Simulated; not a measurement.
# Bi8F8O8Sb, r2SCAN: a self-consistent calculation at fixed positions

Program: an electronic-structure code (development build), plane waves with its own PAW datasets. The cell is a crystal's, with a point defect. It was generated, and needn't be a real material.

## Input

Lengths are in Å, energies in eV and positions fractional. Keys for the starting density, mixing and convergence are left out.

```yaml
crystal:
  lattice:
    - [3.824115, -0.115356, -6.284711]
    - [-0.047721, 7.688525, 0.110252]
    - [3.883473, 0.067635, 6.320474]
  atoms:
    - { symbol: Bi, position: [0.399341, 0.251724, 0.607854] }
    - { symbol: Bi, position: [0.39275, 0.751299, 0.605534] }
    - { symbol: Bi, position: [0.891691, 0.251715, 0.101337] }
    - { symbol: Bi, position: [0.890436, 0.748267, 0.098624] }
    - { symbol: Bi, position: [0.35829, 0.996072, 0.150594] }
    - { symbol: Bi, position: [0.350943, 0.50063, 0.145112] }
    - { symbol: Bi, position: [0.858664, 0.002386, 0.652207] }
    - { symbol: Bi, position: [0.857881, 0.497727, 0.641569] }
    - { symbol: F, position: [0.178049, 0.2521, 0.824707] }
    - { symbol: F, position: [0.174906, 0.751012, 0.824487] }
    - { symbol: F, position: [0.674625, 0.249908, 0.328066] }
    - { symbol: F, position: [0.676122, 0.752655, 0.325731] }
    - { symbol: F, position: [0.075549, 0.004324, 0.427429] }
    - { symbol: F, position: [0.073217, 0.499859, 0.42115] }
    - { symbol: F, position: [0.579648, 0.998908, 0.921129] }
    - { symbol: F, position: [0.575118, 0.499058, 0.92422] }
    - { symbol: O, position: [0.997964, 0.997451, 0.999591] }
    - { symbol: O, position: [0.001923, 0.498622, 0.001508] }
    - { symbol: O, position: [0.50033, 0.999164, 0.499502] }
    - { symbol: O, position: [0.501956, 0.496304, 0.501212] }
    - { symbol: O, position: [0.249371, 0.250306, 0.251115] }
    - { symbol: O, position: [0.250567, 0.747916, 0.25428] }
    - { symbol: O, position: [0.751984, 0.249981, 0.750286] }
    - { symbol: O, position: [0.753405, 0.751791, 0.751771] }
    - { symbol: Sb, position: [0.179722, 0.540331, 0.662841] }
kpoints:
  mp_grid: { grid: [3, 3, 3], shift: [0.0, 0.5, 0.5] }
magnetization:
  spin_polarized: false
scf:
  occupations: { method: fermi_dirac }
  lower_state_search: "off"
hamiltonian:
  pseudopotentials: { kind: paw }
  xc: r2scan
basis:
  ecutwfc: 500
```

## Result

- Free energy: -116801.9989 eV per cell, -4672.0800 eV per atom (its zero depends on the PAW datasets)
- Energy extrapolated to zero smearing: -116801.9131 eV per cell
- Valence electrons: 239
- k-points at the start of the run: 14
- Spin: not polarised

Electrons near each atom are the smooth valence density's integral over a sphere (radii in Å: Bi 1.40, F 0.96, O 0.95, Sb 1.40). The spheres may overlap, only waves up to 11 Å⁻¹ are summed, and the values aren't ionic charges.

| Atom | Electrons |
|---|---|
| Bi 1 | 12.62 |
| Bi 2 | 12.88 |
| Bi 3 | 12.52 |
| Bi 4 | 12.53 |
| Bi 5 | 12.51 |
| Bi 6 | 12.57 |
| Bi 7 | 12.54 |
| Bi 8 | 12.96 |
| F 9 | 6.70 |
| F 10 | 6.77 |
| F 11 | 6.67 |
| F 12 | 6.67 |
| F 13 | 6.67 |
| F 14 | 7.04 |
| F 15 | 6.67 |
| F 16 | 6.69 |
| O 17 | 5.68 |
| O 18 | 5.69 |
| O 19 | 5.67 |
| O 20 | 5.67 |
| O 21 | 5.67 |
| O 22 | 5.68 |
| O 23 | 5.68 |
| O 24 | 5.66 |
| Sb 25 | 15.03 |

Long-wave Fourier components of the smooth valence density, as the integral over the cell of the density times exp(-iG·r), in electrons:

| h k l | d, Å | Re | Im |
|---|---|---|---|
| 0 1 0 | 7.686 | -13.3 | 3.13 |
| 0 0 1 | 6.603 | -6.73 | 12.2 |
| 1 0 0 | 6.547 | 5.53 | -11.2 |
| 1 0 -1 | 6.300 | 26.6 | 1.69 |
| 1 -1 0 | 5.048 | -8.70 | 9.79 |
| 0 1 1 | 5.019 | 3.71 | -10.3 |
| 0 1 -1 | 4.998 | 7.89 | 8.42 |
| 1 -1 -1 | 4.943 | 12.3 | 2.11 |
| 1 1 0 | 4.922 | -2.06 | 12.1 |
| 1 1 -1 | 4.805 | 11.3 | -4.08 |
| 1 0 1 | 3.853 | 6.14 | 10.4 |
| 0 2 0 | 3.843 | 9.32 | -3.60 |
| 1 0 -2 | 3.703 | 7.69 | 9.87 |
| 2 0 -1 | 3.673 | -3.94 | 8.78 |

This state isn't known to be the ground state.
